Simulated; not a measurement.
# Cu2GaSe4, PBE: a self-consistent calculation at fixed positions

Program: an electronic-structure code (development build), plane waves with its own PAW datasets. The cell is a crystal's, with a point defect. It was generated, and needn't be a real material.

## Input

Lengths are in Å, energies in eV and positions fractional. Keys for the starting density, mixing and convergence are left out.

```yaml
crystal:
  lattice:
    - [0.023556, 5.552183, -0.093731]
    - [5.627943, 0.023556, 0.008316]
    - [2.81759, 2.879831, -5.905655]
  atoms:
    - { symbol: Cu, position: [0.046203, 0.040188, 0.97962] }
    - { symbol: Cu, position: [0.753545, 0.203668, 0.478617] }
    - { symbol: Ga, position: [0.511775, 0.479829, 0.978714] }
    - { symbol: Se, position: [0.279491, 0.373372, 0.791178] }
    - { symbol: Se, position: [0.599675, 0.120462, 0.301111] }
    - { symbol: Se, position: [0.863327, 0.870524, 0.750891] }
    - { symbol: Se, position: [0.129996, 0.627693, 0.261081] }
kpoints:
  mp_grid: { grid: [4, 4, 3], shift: [0.0, 0.0, 0.0] }
magnetization:
  spin_polarized: false
scf:
  occupations: { method: cold, width: 0.0103 }
  lower_state_search: "off"
hamiltonian:
  pseudopotentials: { kind: paw }
  xc: pbe
total_charge: -2
basis:
  ecutwfc: 420
```

## Result

- Free energy: -38895.7838 eV per cell, -5556.5405 eV per atom (its zero depends on the PAW datasets)
- Energy extrapolated to zero smearing: -38895.7838 eV per cell
- Valence electrons: 117
- k-points at the start of the run: 26
- Spin: not polarised

Electrons near each atom are the smooth valence density's integral over a sphere (radii in Å: Cu 1.40, Ga 1.40, Se 1.40). The spheres may overlap, only waves up to 11 Å⁻¹ are summed, and the values aren't ionic charges.

| Atom | Electrons |
|---|---|
| Cu 1 | 19.19 |
| Cu 2 | 19.02 |
| Ga 3 | 12.06 |
| Se 4 | 15.72 |
| Se 5 | 15.45 |
| Se 6 | 15.13 |
| Se 7 | 15.04 |

Long-wave Fourier components of the smooth valence density, as its integral over the cell times exp(-iG·r), in electrons:

| h k l | d, Å | Re | Im |
|---|---|---|---|
| 0 0 1 | 5.861 | 9.63 | 1.63 |
| 1 0 1 | 5.080 | 10.3 | -17.9 |
| 0 1 0 | 5.079 | 10.7 | -21.4 |
| 0 1 1 | 5.067 | -5.33 | 10.6 |
| 1 0 0 | 4.954 | 10.4 | 7.82 |
| 1 1 1 | 3.969 | 10.5 | -19.7 |
| 1 -1 0 | 3.935 | 8.64 | 8.43 |
| 1 1 2 | 3.319 | 31.5 | -38.5 |
| 1 -1 1 | 3.306 | 38.4 | 43.5 |
| 1 1 0 | 3.254 | 27.5 | 40.2 |
| 1 0 2 | 3.245 | -1.19 | 10.8 |
| 1 -1 -1 | 3.229 | 51.9 | -52.7 |
| 0 1 -1 | 3.214 | -2.13 | 8.86 |
| 0 1 2 | 3.205 | 22.1 | -19.2 |

This state isn't known to be the ground state.
